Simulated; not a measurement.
# Rb2BeNbO6, PBE: a self-consistent calculation at fixed positions

Program: an electronic-structure code (development build), plane waves with its own PAW datasets. The cell is a crystal's, with a point defect. It was generated, and needn't be a real material.

## Input

Lengths are in Å, energies in eV and positions fractional. Keys for the starting density, mixing and convergence are left out.

```yaml
crystal:
  lattice:
    - [-3.962987, -2.882384, -2.943898]
    - [0.004606, -2.8916, 2.946774]
    - [-3.959923, 2.886602, 2.935539]
  atoms:
    - { symbol: Rb, position: [0.494105, 0.020564, 0.505794] }
    - { symbol: Rb, position: [0.012149, 0.063502, 0.981732] }
    - { symbol: Be, position: [0.501866, 0.481848, 0.008638] }
    - { symbol: Nb, position: [0.987717, 0.501432, 0.510933] }
    - { symbol: O, position: [0.22861, 0.546969, 0.772916] }
    - { symbol: O, position: [0.743069, 0.571267, 0.26597] }
    - { symbol: O, position: [0.478304, 0.057533, 0.062768] }
    - { symbol: O, position: [0.984817, 0.079777, 0.50177] }
    - { symbol: O, position: [0.214046, 0.562245, 0.284189] }
    - { symbol: O, position: [0.715781, 0.555638, 0.769895] }
kpoints:
  mp_grid: { grid: [3, 4, 3], shift: [0.5, 0.5, 0.0] }
magnetization:
  spin_polarized: false
scf:
  occupations: { method: fermi_dirac }
  lower_state_search: "off"
hamiltonian:
  pseudopotentials: { kind: paw }
  xc: pbe
basis:
  ecutwfc: 420
```

## Result

- Free energy: -14583.3500 eV per cell, -1458.3350 eV per atom (its zero depends on the PAW datasets)
- Energy extrapolated to zero smearing: -14583.1618 eV per cell
- Valence electrons: 69
- k-points at the start of the run: 18
- Spin: not polarised

Electrons near each atom are the smooth valence density's integral over a sphere (radii in Å: Rb 1.40, Be 1.31, Nb 1.40, O 0.95). The spheres may overlap, only waves up to 11 Å⁻¹ are summed, and the values aren't ionic charges.

| Atom | Electrons |
|---|---|
| Rb 1 | 7.57 |
| Rb 2 | 7.57 |
| Be 3 | 2.00 |
| Nb 4 | 12.44 |
| O 5 | 5.57 |
| O 6 | 5.56 |
| O 7 | 5.41 |
| O 8 | 5.80 |
| O 9 | 5.60 |
| O 10 | 5.50 |

Long-wave Fourier components of the smooth valence density, as its integral over the cell times exp(-iG·r), in electrons:

| h k l | d, Å | Re | Im |
|---|---|---|---|
| 1 0 0 | 5.712 | 9.63 | -0.16 |
| 0 0 1 | 5.708 | -9.78 | -0.32 |
| 0 1 0 | 4.128 | -8.37 | 0.11 |
| 1 0 -1 | 4.118 | -8.13 | -3.30 |
| 1 0 1 | 3.961 | -8.02 | 0.21 |
| 1 -1 0 | 3.369 | -7.23 | 0.47 |
| 0 1 1 | 3.363 | 7.03 | -2.61 |
| 0 1 -1 | 3.327 | 6.07 | 1.05 |
| 1 1 0 | 3.322 | -8.50 | -2.70 |
| 1 -1 -1 | 2.943 | 9.50 | -4.61 |
| 1 1 -1 | 2.888 | 5.50 | -2.05 |
| 1 -1 1 | 2.861 | 5.98 | -0.05 |
| 2 0 0 | 2.856 | 6.47 | -2.63 |
| 1 1 1 | 2.855 | 7.05 | 3.12 |

This state isn't known to be the ground state.
